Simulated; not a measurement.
# Ga4Cr2S4Li2, PBEsol: a self-consistent calculation at fixed positions

Program: an electronic-structure code (development build), plane waves with its own PAW datasets. The cell is a stack of two films. It was generated, and needn't be a real material.

## Input

Lengths are in Å, energies in eV and positions fractional. Keys for the starting density, mixing and convergence are left out.

```yaml
crystal:
  lattice:
    - [3.85797, -0.000648, 0.027562]
    - [1.314166, -2.800245, 0.014996]
    - [0.136578, -0.038236, 19.386403]
  atoms:
    - { symbol: Ga, position: [0.1948, 0.971252, 0.043716] }
    - { symbol: Ga, position: [0.28792, 0.049673, 0.230311] }
    - { symbol: Ga, position: [0.791813, 0.70647, 0.129748] }
    - { symbol: Ga, position: [0.725007, 0.817666, 0.31484] }
    - { symbol: Cr, position: [0.510382, 0.180316, 0.480435], spin: 3.0 }
    - { symbol: Cr, position: [0.447981, 0.221375, 0.779476], spin: 3.0 }
    - { symbol: S, position: [0.777836, 0.519953, 0.561993] }
    - { symbol: S, position: [0.81375, 0.517739, 0.85297] }
    - { symbol: S, position: [0.120688, 0.786256, 0.417554] }
    - { symbol: S, position: [0.094759, 0.925127, 0.72322] }
    - { symbol: Li, position: [0.435007, 0.131582, 0.631783] }
    - { symbol: Li, position: [0.471986, 0.258618, 0.923621] }
kpoints:
  mp_grid: { grid: [5, 6, 1], shift: [0.5, 0.0, 0.5] }
magnetization:
  spin_polarized: true
scf:
  occupations: { method: fermi_dirac }
hamiltonian:
  pseudopotentials: { kind: paw }
  xc: pbesol
basis:
  ecutwfc: 420
```

## Result

- Free energy: -25621.1944 eV per cell, -2135.0995 eV per atom (its zero depends on the PAW datasets)
- Energy extrapolated to zero smearing: -25621.1225 eV per cell
- Valence electrons: 110
- k-points at the start of the run: 16
- Spin: collinear
- Total spin moment of the cell: about 5.9 μB

Electrons near each atom are the smooth valence density's integral over a sphere (radii in Å: Ga 1.40, Cr 1.40, S 1.32, Li 1.40). The spheres may overlap, only waves up to 11 Å⁻¹ are summed, and the values aren't ionic charges. The spin moments are the program's own, from other spheres that don't overlap.

| Atom | Electrons | Spin moment, μB |
|---|---|---|
| Ga 1 | 11.85 | -0.01 |
| Ga 2 | 12.02 | 0.00 |
| Ga 3 | 11.95 | -0.01 |
| Ga 4 | 11.96 | 0.00 |
| Cr 5 | 13.40 | 2.53 |
| Cr 6 | 13.52 | 2.49 |
| S 7 | 5.37 | -0.05 |
| S 8 | 5.39 | -0.03 |
| S 9 | 5.44 | -0.05 |
| S 10 | 5.50 | -0.04 |
| Li 11 | 2.99 | 0.01 |
| Li 12 | 2.83 | 0.00 |

Long-wave Fourier components of the smooth valence density, as its integral over the cell times exp(-iG·r), in electrons:

| h k l | d, Å | Re | Im |
|---|---|---|---|
| 0 0 1 | 19.385 | -0.87 | -12.1 |
| 0 0 2 | 9.692 | -8.83 | -0.98 |
| 0 0 3 | 6.462 | -14.6 | -15.3 |
| 0 0 4 | 4.846 | 16.7 | -14.3 |
| 0 0 5 | 3.877 | -6.49 | -5.41 |
| 1 0 0 | 3.492 | -14.8 | -1.20 |
| 1 0 1 | 3.443 | 15.7 | -14.0 |
| 1 0 -1 | 3.430 | 5.84 | -0.43 |
| 1 0 2 | 3.297 | -0.60 | -8.65 |
| 1 0 -2 | 3.274 | 6.33 | 8.18 |
| 0 0 6 | 3.231 | -1.69 | 10.8 |
| 1 0 3 | 3.087 | 7.81 | -6.16 |
| 1 0 -3 | 3.058 | 15.3 | -3.41 |
| 1 1 0 | 2.856 | -24.5 | 2.50 |

This state isn't known to be the ground state.
